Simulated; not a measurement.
# Fe2Hg5Sr3Br2, PBE +U: a self-consistent calculation at fixed positions

Program: an electronic-structure code (development build), plane waves with its own PAW datasets. The cell is a known structure type with other elements put in, at an estimated volume. It was generated, and needn't be a real material.

## Input

Lengths are in Å, energies in eV and positions fractional. Keys for the starting density, mixing and convergence are left out.

```yaml
crystal:
  lattice:
    - [0.0, 4.45250975, 0.0]
    - [4.45250975, 0.0, 0.0]
    - [2.22625487, 2.22625487, -14.30708553]
  atoms:
    - { symbol: Fe, position: [0.42647, 0.42647, 0.14706], spin: 4.0 }
    - { symbol: Fe, position: [0.57353, 0.57353, 0.85294], spin: 4.0 }
    - { symbol: Hg, position: [0.08382, 0.58382, 0.83236] }
    - { symbol: Hg, position: [0.58382, 0.08382, 0.83236] }
    - { symbol: Hg, position: [0.91618, 0.41618, 0.16764] }
    - { symbol: Hg, position: [0.41618, 0.91618, 0.16764] }
    - { symbol: Sr, position: [0.14647, 0.14647, 0.70706] }
    - { symbol: Sr, position: [0.85353, 0.85353, 0.29294] }
    - { symbol: Br, position: [0.29987, 0.29987, 0.40026] }
    - { symbol: Br, position: [0.70013, 0.70013, 0.59974] }
    - { symbol: Sr, position: [0.0, 0.0, 0.0] }
    - { symbol: Hg, position: [0.5, 0.5, 0.0] }
kpoints:
  mp_grid: { grid: [4, 4, 2], shift: [0.0, 0.0, 0.5] }
magnetization:
  spin_polarized: true
scf:
  occupations: { method: fermi_dirac }
  lower_state_search: "off"
hamiltonian:
  pseudopotentials: { kind: paw }
  xc: pbe
  hubbard:
    projectors: all-electron-ortho-atomic
    sites: [{ species: Fe, l: d, u_eff: 2.57 }]
basis:
  ecutwfc: 420
```

## Result

- Free energy: -94218.0576 eV per cell, -7851.5048 eV per atom (its zero depends on the PAW datasets)
- Energy extrapolated to zero smearing: -94217.9657 eV per cell
- Valence electrons: 176
- k-points at the start of the run: 10
- Spin: collinear
- Total spin moment of the cell: about 4.1 μB

Electrons near each atom are the smooth valence density's integral over a sphere (radii in Å: Fe 1.40, Hg 1.40, Sr 1.40, Br 1.40). The spheres may overlap, only waves up to 11 Å⁻¹ are summed, and the values aren't ionic charges. The spin moments are the program's own, from other spheres that don't overlap.

| Atom | Electrons | Spin moment, μB |
|---|---|---|
| Fe 1 | 17.29 | 2.19 |
| Fe 2 | 17.29 | 2.19 |
| Hg 3 | 19.14 | 0.03 |
| Hg 4 | 19.14 | 0.03 |
| Hg 5 | 19.14 | 0.03 |
| Hg 6 | 19.14 | 0.03 |
| Sr 7 | 8.14 | -0.04 |
| Sr 8 | 8.14 | -0.04 |
| Br 9 | 6.03 | 0.00 |
| Br 10 | 6.03 | 0.00 |
| Sr 11 | 8.16 | -0.07 |
| Hg 12 | 19.38 | 0.09 |

Long-wave Fourier components of the smooth valence density, as its integral over the cell times exp(-iG·r), in electrons:

| h k l | d, Å | Re | Im |
|---|---|---|---|
| 0 0 1 | 14.307 | 70.6 | 0.00 |
| 0 0 2 | 7.154 | -29.4 | 0.00 |
| 0 0 3 | 4.769 | -55.2 | 0.00 |
| 0 1 1 | 4.400 | -28.5 | 0.00 |
| 1 0 1 | 4.400 | -28.5 | 0.00 |
| 0 1 0 | 4.400 | -28.5 | 0.00 |
| 1 0 0 | 4.400 | -28.5 | 0.00 |
| 0 1 2 | 4.035 | -18.1 | 0.00 |
| 1 0 2 | 4.035 | -18.1 | 0.00 |
| 0 1 -1 | 4.035 | -18.1 | 0.00 |
| 1 0 -1 | 4.035 | -18.1 | 0.00 |
| 0 0 4 | 3.577 | -29.3 | 0.00 |
| 0 1 3 | 3.514 | -0.62 | 0.00 |
| 1 0 3 | 3.514 | -0.62 | 0.00 |

This state isn't known to be the ground state.
